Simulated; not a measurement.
# Te4SnMg, r2SCAN: a self-consistent calculation at fixed positions

Program: an electronic-structure code (development build), plane waves with its own PAW datasets. The cell is a known structure type with other elements put in, at an estimated volume. It was generated, and needn't be a real material.

## Input

Lengths are in Å, energies in eV and positions fractional. Keys for the starting density, mixing and convergence are left out.

```yaml
crystal:
  lattice:
    - [0.0, 4.30119, 4.30119]
    - [4.30119, 0.0, 4.30119]
    - [4.30119, 4.30119, 0.0]
  atoms:
    - { symbol: Te, position: [0.625, 0.625, 0.625] }
    - { symbol: Te, position: [0.125, 0.625, 0.625] }
    - { symbol: Te, position: [0.625, 0.625, 0.125] }
    - { symbol: Te, position: [0.625, 0.125, 0.625] }
    - { symbol: Sn, position: [0.0, 0.0, 0.0] }
    - { symbol: Mg, position: [0.25, 0.25, 0.25] }
kpoints:
  mp_grid: { grid: [4, 4, 4], shift: [0.0, 0.0, 0.0] }
magnetization:
  spin_polarized: false
scf:
  occupations: { method: tetrahedron }
  lower_state_search: "off"
hamiltonian:
  pseudopotentials: { kind: paw }
  xc: r2scan
basis:
  ecutwfc: 500
```

## Result

- Free energy: -35939.9835 eV per cell, -5989.9972 eV per atom (its zero depends on the PAW datasets)
- Valence electrons: 88
- k-points at the start of the run: 8
- Spin: not polarised

Electrons near each atom are the smooth valence density's integral over a sphere (radii in Å: Te 1.40, Sn 1.40, Mg 1.40). The spheres may overlap, only waves up to 11 Å⁻¹ are summed, and the values aren't ionic charges.

| Atom | Electrons |
|---|---|
| Te 1 | 14.12 |
| Te 2 | 14.12 |
| Te 3 | 14.12 |
| Te 4 | 14.12 |
| Sn 5 | 12.02 |
| Mg 6 | 8.61 |

Long-wave Fourier components of the smooth valence density, as its integral over the cell times exp(-iG·r), in electrons:

| h k l | d, Å | Re | Im |
|---|---|---|---|
| 0 0 1 | 4.967 | -6.99 | 9.70 |
| 0 1 0 | 4.967 | -6.99 | 9.70 |
| 1 0 0 | 4.967 | -6.99 | 9.70 |
| 1 1 1 | 4.967 | -6.99 | -9.70 |
| 0 1 1 | 4.301 | 2.35 | 0.00 |
| 1 0 1 | 4.301 | 2.35 | 0.00 |
| 1 1 0 | 4.301 | 2.35 | 0.00 |
| 0 1 -1 | 3.041 | 15.1 | 0.00 |
| 1 0 -1 | 3.041 | 15.1 | 0.00 |
| 1 1 2 | 3.041 | 15.1 | 0.00 |
| 1 2 1 | 3.041 | 15.1 | 0.00 |
| 1 -1 0 | 3.041 | 15.1 | 0.00 |
| 2 1 1 | 3.041 | 15.1 | 0.00 |
| 0 1 2 | 2.594 | 18.6 | 18.1 |

This state isn't known to be the ground state.
